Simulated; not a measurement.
# Be2Au2, PBE: a self-consistent calculation at fixed positions

Program: an electronic-structure code (development build), plane waves with its own PAW datasets. The cell is a known structure type with other elements put in, at an estimated volume. It was generated, and needn't be a real material.

## Input

Lengths are in Å, energies in eV and positions fractional. Keys for the starting density, mixing and convergence are left out.

```yaml
crystal:
  lattice:
    - [3.296468, 0.0, 0.0]
    - [-1.648234, 2.854828, 0.0]
    - [0.0, 0.0, 5.350301]
  atoms:
    - { symbol: Be, position: [0.33333, 0.66667, 0.0] }
    - { symbol: Be, position: [0.66666, 0.33333, 0.5] }
    - { symbol: Au, position: [0.33333, 0.66667, 0.3777] }
    - { symbol: Au, position: [0.66666, 0.33333, 0.8777] }
kpoints:
  mp_grid: { grid: [6, 6, 4], shift: [0.0, 0.0, 0.5] }
magnetization:
  spin_polarized: false
scf:
  occupations: { method: fermi_dirac }
  lower_state_search: "off"
hamiltonian:
  pseudopotentials: { kind: paw }
  xc: pbe
basis:
  ecutwfc: 420
```

## Result

- Free energy: -26480.4841 eV per cell, -6620.1210 eV per atom (its zero depends on the PAW datasets)
- Energy extrapolated to zero smearing: -26480.4597 eV per cell
- Valence electrons: 42
- k-points at the start of the run: 14
- Spin: not polarised

Electrons near each atom are the smooth valence density's integral over a sphere (radii in Å: Be 1.31, Au 1.40). The spheres may overlap, only waves up to 11 Å⁻¹ are summed, and the values aren't ionic charges.

| Atom | Electrons |
|---|---|
| Be 1 | 4.01 |
| Be 2 | 4.01 |
| Au 3 | 18.37 |
| Au 4 | 18.37 |

Long-wave Fourier components of the smooth valence density, as its integral over the cell times exp(-iG·r), in electrons:

| h k l | d, Å | Re | Im |
|---|---|---|---|
| 0 1 0 | 2.855 | -11.7 | 0.00 |
| 1 0 0 | 2.855 | -11.7 | 0.00 |
| 1 -1 0 | 2.855 | -11.7 | 0.00 |
| 0 0 2 | 2.675 | 1.65 | 20.8 |
| 0 1 1 | 2.519 | 11.7 | -11.5 |
| 0 1 -1 | 2.519 | -11.7 | -11.5 |
| 1 0 1 | 2.519 | -11.7 | 11.5 |
| 1 0 -1 | 2.519 | 11.7 | 11.5 |
| 1 -1 1 | 2.519 | 11.7 | -11.5 |
| 1 -1 -1 | 2.519 | -11.7 | -11.5 |
| 0 1 2 | 1.952 | -0.28 | -6.76 |
| 0 1 -2 | 1.952 | -0.28 | 6.76 |
| 1 0 2 | 1.952 | -0.28 | -6.76 |
| 1 0 -2 | 1.952 | -0.28 | 6.76 |

This state isn't known to be the ground state.
